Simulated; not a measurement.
# Y2Ir4Si4, r2SCAN: a self-consistent calculation at fixed positions

Program: an electronic-structure code (development build), plane waves with its own PAW datasets. The cell matches entry 1538248 of the Crystallography Open Database, at 0.991 times its volume per atom.

## Input

Lengths are in Å, energies in eV and positions fractional. Keys for the starting density, mixing and convergence are left out.

```yaml
crystal:
  lattice:
    - [-2.01878461, 2.01878461, 4.93729914]
    - [4.03756921, -4.03756921, 9.87459828]
    - [2.01878461, 2.01878461, -4.93729914]
  atoms:
    - { symbol: "Y", position: [0.0, 0.0, 0.0] }
    - { symbol: "Y", position: [0.0, 0.5, 0.0] }
    - { symbol: Ir, position: [0.75, 0.125, 0.5] }
    - { symbol: Ir, position: [0.75, 0.625, 0.5] }
    - { symbol: Ir, position: [0.25, 0.375, 0.5] }
    - { symbol: Ir, position: [0.25, 0.875, 0.5] }
    - { symbol: Si, position: [0.375, 0.1875, 0.0] }
    - { symbol: Si, position: [0.375, 0.6875, 0.0] }
    - { symbol: Si, position: [0.625, 0.3125, 0.0] }
    - { symbol: Si, position: [0.625, 0.8125, 0.0] }
kpoints:
  mp_grid: { grid: [5, 3, 6], shift: [0.5, 0.0, 0.5] }
magnetization:
  spin_polarized: false
scf:
  occupations: { method: fermi_dirac, width: 0.0472 }
hamiltonian:
  pseudopotentials: { kind: paw }
  xc: r2scan
basis:
  ecutwfc: 500
```

## Result

- Free energy: -58082.3184 eV per cell, -5808.2318 eV per atom (its zero depends on the PAW datasets)
- Energy extrapolated to zero smearing: -58082.3075 eV per cell
- Valence electrons: 106
- k-points at the start of the run: 45
- Spin: not polarised

Electrons near each atom are the smooth valence density's integral over a sphere (radii in Å: Y 1.40, Ir 1.40, Si 1.40). The spheres may overlap, only waves up to 11 Å⁻¹ are summed, and the values aren't ionic charges.

| Atom | Electrons |
|---|---|
| Y 1 | 8.87 |
| Y 2 | 8.87 |
| Ir 3 | 16.43 |
| Ir 4 | 16.43 |
| Ir 5 | 16.43 |
| Ir 6 | 16.43 |
| Si 7 | 4.19 |
| Si 8 | 4.19 |
| Si 9 | 4.19 |
| Si 10 | 4.19 |

Long-wave Fourier components of the smooth valence density, as its integral over the cell times exp(-iG·r), in electrons:

| h k l | d, Å | Re | Im |
|---|---|---|---|
| 1 2 -1 | 4.937 | -39.3 | 0.00 |
| 0 2 -1 | 3.737 | 8.05 | 0.00 |
| 1 0 0 | 3.737 | 8.05 | 0.00 |
| 1 0 -1 | 3.737 | 8.05 | 0.00 |
| 0 2 0 | 3.737 | 8.05 | 0.00 |
| 0 0 1 | 2.855 | -24.6 | 0.00 |
| 1 -2 0 | 2.855 | -24.6 | 0.00 |
| 1 4 -2 | 2.551 | 10.2 | 0.00 |
| 2 2 -1 | 2.551 | 10.2 | 0.00 |
| 2 2 -2 | 2.551 | 10.2 | 0.00 |
| 1 4 -1 | 2.551 | 10.2 | 0.00 |
| 2 0 -1 | 2.471 | 39.9 | 0.00 |
| 1 2 -2 | 2.471 | 39.8 | 0.00 |
| 1 2 0 | 2.471 | 39.8 | 0.00 |

This state isn't known to be the ground state.
